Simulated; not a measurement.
# ReTl2Cl6, PBE: a self-consistent calculation at fixed positions

Program: an electronic-structure code (development build), plane waves with its own PAW datasets. The cell is a known structure type with other elements put in, at an estimated volume. It was generated, and needn't be a real material.

## Input

Lengths are in Å, energies in eV and positions fractional. Keys for the starting density, mixing and convergence are left out.

```yaml
crystal:
  lattice:
    - [6.859547, 0.0, 0.0]
    - [-3.429774, 5.940548, 0.0]
    - [-3.429774, 1.980183, 5.819862]
  atoms:
    - { symbol: Re, position: [0.5, 0.5, 0.5001] }
    - { symbol: Tl, position: [0.7657, 0.2343, 0.297] }
    - { symbol: Tl, position: [0.2343, 0.7657, 0.703] }
    - { symbol: Cl, position: [0.37217, 0.26833, 0.25641] }
    - { symbol: Cl, position: [0.73167, 0.84743, 0.25641] }
    - { symbol: Cl, position: [0.15257, 0.62783, 0.25641] }
    - { symbol: Cl, position: [0.62783, 0.73167, 0.74359] }
    - { symbol: Cl, position: [0.26833, 0.15257, 0.74359] }
    - { symbol: Cl, position: [0.84743, 0.37217, 0.74359] }
kpoints:
  mp_grid: { grid: [3, 3, 3], shift: [0.0, 0.0, 0.0] }
magnetization:
  spin_polarized: false
scf:
  occupations: { method: fermi_dirac, width: 0.0453 }
  lower_state_search: "off"
hamiltonian:
  pseudopotentials: { kind: paw }
  xc: pbe
basis:
  ecutwfc: 420
```

## Result

- Free energy: -40238.6420 eV per cell, -4470.9602 eV per atom (its zero depends on the PAW datasets)
- Energy extrapolated to zero smearing: -40238.6174 eV per cell
- Valence electrons: 83
- k-points at the start of the run: 14
- Spin: not polarised

Electrons near each atom are the smooth valence density's integral over a sphere (radii in Å: Re 1.40, Tl 1.40, Cl 1.28). The spheres may overlap, only waves up to 11 Å⁻¹ are summed, and the values aren't ionic charges.

| Atom | Electrons |
|---|---|
| Re 1 | 13.39 |
| Tl 2 | 11.21 |
| Tl 3 | 11.21 |
| Cl 4 | 6.21 |
| Cl 5 | 6.21 |
| Cl 6 | 6.21 |
| Cl 7 | 6.21 |
| Cl 8 | 6.21 |
| Cl 9 | 6.21 |

Long-wave Fourier components of the smooth valence density, as its integral over the cell times exp(-iG·r), in electrons:

| h k l | d, Å | Re | Im |
|---|---|---|---|
| 0 0 1 | 5.820 | -20.0 | 0.01 |
| 0 1 0 | 5.624 | -12.9 | 0.00 |
| 1 -1 -1 | 5.624 | -12.9 | -0.01 |
| 1 0 0 | 5.624 | -12.9 | 0.00 |
| 0 1 1 | 4.911 | -1.83 | -0.01 |
| 1 -1 0 | 4.911 | -1.83 | 0.00 |
| 1 0 -1 | 4.911 | -1.83 | 0.01 |
| 0 1 -1 | 3.518 | 19.6 | 0.01 |
| 1 -1 -2 | 3.518 | 19.6 | 0.01 |
| 1 0 1 | 3.518 | 19.6 | -0.01 |
| 1 -2 -1 | 3.430 | 14.0 | 0.01 |
| 1 1 0 | 3.430 | 14.0 | 0.00 |
| 2 -1 -1 | 3.430 | 14.0 | 0.01 |
| 0 1 2 | 3.010 | -0.19 | 0.01 |

This state isn't known to be the ground state.
